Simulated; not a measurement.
# NdBaFe2O5, PBE: a self-consistent calculation at fixed positions

Program: an electronic-structure code (development build), plane waves with its own PAW datasets. The cell is a slab in vacuum. It was generated, and needn't be a real material.

## Input

Lengths are in Å, energies in eV and positions fractional. Keys for the starting density, mixing and convergence are left out.

```yaml
crystal:
  lattice:
    - [3.959849, 0.0, 0.0]
    - [-0.037552, -3.925912, 0.0]
    - [0.0, 0.0, 14.655187]
  atoms:
    - { symbol: Nd, position: [0.003025, 0.991425, 0.189596] }
    - { symbol: Ba, position: [0.991965, 0.013479, 0.451296] }
    - { symbol: Fe, position: [0.486012, 0.493355, 0.068072] }
    - { symbol: Fe, position: [0.489217, 0.512714, 0.316654] }
    - { symbol: O, position: [0.498158, 0.519396, 0.451638] }
    - { symbol: O, position: [0.992854, 0.505987, 0.085331] }
    - { symbol: O, position: [0.989095, 0.516091, 0.297424] }
    - { symbol: O, position: [0.488962, 0.013054, 0.091131] }
    - { symbol: O, position: [0.500295, 0.004635, 0.29463] }
kpoints:
  mp_grid: { grid: [5, 5, 1], shift: [0.0, 0.0, 0.0] }
magnetization:
  spin_polarized: false
scf:
  occupations: { method: fermi_dirac }
  lower_state_search: "off"
hamiltonian:
  pseudopotentials: { kind: paw }
  xc: pbe
basis:
  ecutwfc: 420
```

## Result

- Free energy: -25081.1645 eV per cell, -2786.7961 eV per atom (its zero depends on the PAW datasets)
- Energy extrapolated to zero smearing: -25080.7700 eV per cell
- Valence electrons: 86
- k-points at the start of the run: 13
- Spin: not polarised

Electrons near each atom are the smooth valence density's integral over a sphere (radii in Å: Nd 1.40, Ba 1.40, Fe 1.40, O 0.95). The spheres may overlap, only waves up to 11 Å⁻¹ are summed, and the values aren't ionic charges.

| Atom | Electrons |
|---|---|
| Nd 1 | 11.49 |
| Ba 2 | 7.36 |
| Fe 3 | 15.80 |
| Fe 4 | 16.12 |
| O 5 | 5.58 |
| O 6 | 5.60 |
| O 7 | 5.64 |
| O 8 | 5.62 |
| O 9 | 5.64 |

Long-wave Fourier components of the smooth valence density, as the integral over the cell of the density times exp(-iG·r), in electrons:

| h k l | d, Å | Re | Im |
|---|---|---|---|
| 0 0 1 | 14.655 | 4.97 | -55.7 |
| 0 0 2 | 7.328 | -1.94 | -4.30 |
| 0 0 3 | 4.885 | 7.86 | -18.1 |
| 1 0 0 | 3.960 | -17.1 | -1.74 |
| 0 1 0 | 3.926 | -17.1 | 1.31 |
| 1 0 1 | 3.823 | -3.96 | 8.13 |
| 1 0 -1 | 3.823 | -1.81 | -10.4 |
| 0 1 1 | 3.792 | -1.58 | 7.64 |
| 0 1 -1 | 3.792 | -4.39 | -10.1 |
| 0 0 4 | 3.664 | -1.12 | -24.4 |
| 1 0 2 | 3.484 | -6.20 | -5.36 |
| 1 0 -2 | 3.484 | -4.78 | 4.91 |
| 0 1 2 | 3.461 | -7.70 | -7.09 |
| 0 1 -2 | 3.461 | -4.99 | 4.17 |

This state isn't known to be the ground state. Spin polarisation was switched off, and a magnetic state may lie much lower.
